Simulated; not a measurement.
# VF6Cs2Tl, a composed functional: a self-consistent calculation at fixed positions

Program: an electronic-structure code (development build), plane waves with its own PAW datasets. The cell is strained, with displaced atoms. It was generated, and needn't be a real material.

## Input

Lengths are in Å, energies in eV and positions fractional. Keys for the starting density, mixing and convergence are left out.

```yaml
crystal:
  lattice:
    - [-0.008625, 4.532315, 4.607653]
    - [4.591631, -0.058393, 4.657421]
    - [4.558128, 4.548581, -0.02489]
  atoms:
    - { symbol: V, position: [0.003813, 0.014547, 0.985704] }
    - { symbol: F, position: [0.79144, 0.216173, 0.204632] }
    - { symbol: F, position: [0.208019, 0.787581, 0.210229] }
    - { symbol: F, position: [0.209027, 0.794477, 0.786977] }
    - { symbol: F, position: [0.786442, 0.21177, 0.795202] }
    - { symbol: F, position: [0.214651, 0.218927, 0.775568] }
    - { symbol: F, position: [0.791269, 0.788667, 0.210049] }
    - { symbol: Cs, position: [0.243304, 0.263287, 0.240454] }
    - { symbol: Cs, position: [0.750517, 0.761699, 0.730385] }
    - { symbol: Tl, position: [0.504868, 0.499073, 0.492592] }
kpoints:
  mp_grid: { grid: [4, 4, 4], shift: [0.5, 0.5, 0.5] }
magnetization:
  spin_polarized: false
scf:
  occupations: { method: gaussian, width: 0.0448 }
  lower_state_search: "off"
hamiltonian:
  pseudopotentials: { kind: paw }
  xc: { exchange: r2scan, correlation: pbesol }
basis:
  ecutwfc: 500
```

## Result

- Free energy: -30664.0107 eV per cell, -3066.4011 eV per atom (its zero depends on the PAW datasets)
- Energy extrapolated to zero smearing: -30663.9887 eV per cell
- Valence electrons: 86
- k-points at the start of the run: 32
- Spin: not polarised

Electrons near each atom are the smooth valence density's integral over a sphere (radii in Å: V 1.40, F 0.96, Cs 1.40, Tl 1.40). The spheres may overlap, only waves up to 11 Å⁻¹ are summed, and the values aren't ionic charges.

| Atom | Electrons |
|---|---|
| V 1 | 13.00 |
| F 2 | 6.76 |
| F 3 | 6.75 |
| F 4 | 6.76 |
| F 5 | 6.78 |
| F 6 | 6.76 |
| F 7 | 6.74 |
| Cs 8 | 6.69 |
| Cs 9 | 6.69 |
| Tl 10 | 11.16 |

Long-wave Fourier components of the smooth valence density, as its integral over the cell times exp(-iG·r), in electrons:

| h k l | d, Å | Re | Im |
|---|---|---|---|
| 0 1 0 | 5.363 | 9.63 | -1.15 |
| 0 0 1 | 5.311 | 9.65 | 0.56 |
| 1 0 0 | 5.287 | 10.5 | 0.06 |
| 1 1 1 | 5.273 | 10.8 | -0.48 |
| 1 1 0 | 4.644 | 23.2 | -0.47 |
| 0 1 1 | 4.579 | 23.5 | 0.51 |
| 1 0 1 | 4.569 | 23.6 | 0.28 |
| 0 1 -1 | 3.284 | 14.0 | -3.21 |
| 1 2 1 | 3.269 | 14.2 | -0.42 |
| 1 0 -1 | 3.252 | 14.0 | -0.70 |
| 1 -1 0 | 3.249 | 14.3 | 0.56 |
| 2 1 1 | 3.231 | 14.3 | -0.29 |
| 1 1 2 | 3.220 | 14.3 | 2.40 |
| 1 2 0 | 2.812 | -0.70 | -1.17 |

This state isn't known to be the ground state.
